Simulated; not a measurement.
# NiSb, a composed functional: a self-consistent calculation at fixed positions

Program: an electronic-structure code (development build), plane waves with its own PAW datasets. The cell is a crystal's, with a point defect. It was generated, and needn't be a real material.

## Input

Lengths are in Å, energies in eV and positions fractional. Keys for the starting density, mixing and convergence are left out.

```yaml
crystal:
  lattice:
    - [-0.000163, 2.994519, 3.059041]
    - [3.167617, -0.078396, 3.137275]
    - [3.162604, 3.067739, -0.073383]
  atoms:
    - { symbol: Ni, position: [0.213144, 0.221915, 0.213536] }
    - { symbol: Sb, position: [0.118584, 0.91963, 0.981945] }
kpoints:
  mp_grid: { grid: [3, 3, 3], shift: [0, 0, 0] }
magnetization:
  spin_polarized: false
scf:
  occupations: { method: fermi_dirac }
hamiltonian:
  pseudopotentials: { kind: paw }
  xc: { exchange: pbesol, correlation: pbesol, exx: { coeff: 0.325 } }
basis:
  ecutwfc: 420
```

## Result

The hybrid ran on the mesh above. Its free energy and density were then corrected to a 5×5×5 mesh, by adding the change that a PBEsol run showed between the two meshes.

- Free energy: -12254.0642 eV per cell, -6127.0321 eV per atom (its zero depends on the PAW datasets)
- Valence electrons: 33
- k-points at the start of the run: 14
- Spin: not polarised

Electrons near each atom are the smooth valence density's integral over a sphere (radii in Å: Ni 1.38, Sb 1.40). The spheres may overlap, only waves up to 11 Å⁻¹ are summed, and the values aren't ionic charges.

| Atom | Electrons |
|---|---|
| Ni 1 | 17.50 |
| Sb 2 | 12.97 |

Long-wave Fourier components of the smooth valence density, as its integral over the cell times exp(-iG·r), in electrons:

| h k l | d, Å | Re | Im |
|---|---|---|---|
| 0 1 0 | 3.668 | 11.5 | -9.70 |
| 0 0 1 | 3.661 | 13.5 | -13.3 |
| 1 0 0 | 3.546 | 10.7 | -21.0 |
| 1 1 1 | 3.545 | 1.03 | 10.5 |
| 0 1 1 | 3.165 | -5.35 | -0.26 |
| 1 1 0 | 3.132 | -3.94 | -7.71 |
| 1 0 1 | 3.068 | -5.12 | -11.5 |
| 0 1 -1 | 2.247 | 17.7 | 1.93 |
| 1 2 1 | 2.228 | 13.9 | 10.8 |
| 1 0 -1 | 2.225 | 15.9 | -5.10 |
| 1 -1 0 | 2.205 | 13.5 | -5.68 |
| 1 1 2 | 2.201 | 13.8 | 8.61 |
| 2 1 1 | 2.140 | 11.3 | 3.63 |
| 1 2 0 | 1.914 | -0.35 | 9.85 |

This state isn't known to be the ground state.
